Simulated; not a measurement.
# Eu4N4Cl4C, PBE: a self-consistent calculation at fixed positions

Program: an electronic-structure code (development build), plane waves with its own PAW datasets. The cell is a crystal's, with a point defect. It was generated, and needn't be a real material.

## Input

Lengths are in Å, energies in eV and positions fractional. Keys for the starting density, mixing and convergence are left out.

```yaml
crystal:
  lattice:
    - [4.756476, 6.285194, -0.006069]
    - [4.7531, -2.092505, 0.005035]
    - [0.992022, 4.198639, -7.083019]
  atoms:
    - { symbol: Eu, position: [0.035138, 0.608336, 0.258957] }
    - { symbol: Eu, position: [0.513267, 0.107287, 0.281972] }
    - { symbol: Eu, position: [0.473425, 0.9051, 0.737544] }
    - { symbol: Eu, position: [0.980136, 0.396083, 0.722592] }
    - { symbol: "N", position: [0.278386, 0.950456, 0.560897] }
    - { symbol: "N", position: [0.787548, 0.453992, 0.546287] }
    - { symbol: "N", position: [0.221596, 0.545181, 0.447544] }
    - { symbol: "N", position: [0.71218, 0.056064, 0.459201] }
    - { symbol: Cl, position: [0.264991, 0.478421, 0.838817] }
    - { symbol: Cl, position: [0.757137, 0.987679, 0.850748] }
    - { symbol: Cl, position: [0.239617, 0.029513, 0.159945] }
    - { symbol: Cl, position: [0.725441, 0.518961, 0.146631] }
    - { symbol: C, position: [0.744936, 0.257918, 0.507687] }
kpoints:
  mp_grid: { grid: [3, 4, 3], shift: [0.5, 0.0, 0.5] }
magnetization:
  spin_polarized: false
scf:
  occupations: { method: fermi_dirac }
  lower_state_search: "off"
hamiltonian:
  pseudopotentials: { kind: paw }
  xc: pbe
basis:
  ecutwfc: 420
```

## Result

- Free energy: -41160.0777 eV per cell, -3166.1598 eV per atom (its zero depends on the PAW datasets)
- Energy extrapolated to zero smearing: -41158.3602 eV per cell
- Valence electrons: 120
- k-points at the start of the run: 19
- Spin: not polarised

Electrons near each atom are the smooth valence density's integral over a sphere (radii in Å: Eu 1.40, N 1.02, Cl 1.28, C 1.06). The spheres may overlap, only waves up to 11 Å⁻¹ are summed, and the values aren't ionic charges.

| Atom | Electrons |
|---|---|
| Eu 1 | 14.66 |
| Eu 2 | 14.68 |
| Eu 3 | 14.69 |
| Eu 4 | 14.67 |
| N 5 | 4.45 |
| N 6 | 5.39 |
| N 7 | 4.46 |
| N 8 | 5.38 |
| Cl 9 | 6.25 |
| Cl 10 | 6.25 |
| Cl 11 | 6.26 |
| Cl 12 | 6.24 |
| C 13 | 5.40 |

Long-wave Fourier components of the smooth valence density, as its integral over the cell times exp(-iG·r), in electrons:

| h k l | d, Å | Re | Im |
|---|---|---|---|
| 0 0 1 | 7.078 | -15.3 | 0.73 |
| 1 0 1 | 6.905 | -1.21 | -2.61 |
| 1 0 0 | 6.575 | -1.19 | 0.43 |
| 0 1 0 | 4.905 | 0.19 | -4.40 |
| 1 1 0 | 4.708 | -32.1 | 0.98 |
| 0 1 -1 | 4.579 | -0.94 | 3.67 |
| 1 1 1 | 4.197 | 23.0 | -1.15 |
| 1 0 2 | 4.126 | 0.21 | 1.78 |
| 1 0 -1 | 3.916 | 1.54 | -2.36 |
| 2 0 1 | 3.828 | -17.3 | -0.69 |
| 1 -1 1 | 3.827 | -14.9 | -1.05 |
| 1 1 -1 | 3.692 | -22.5 | 0.64 |
| 0 1 1 | 3.643 | 0.35 | 5.20 |
| 0 0 2 | 3.539 | -33.3 | -0.73 |

This state isn't known to be the ground state.
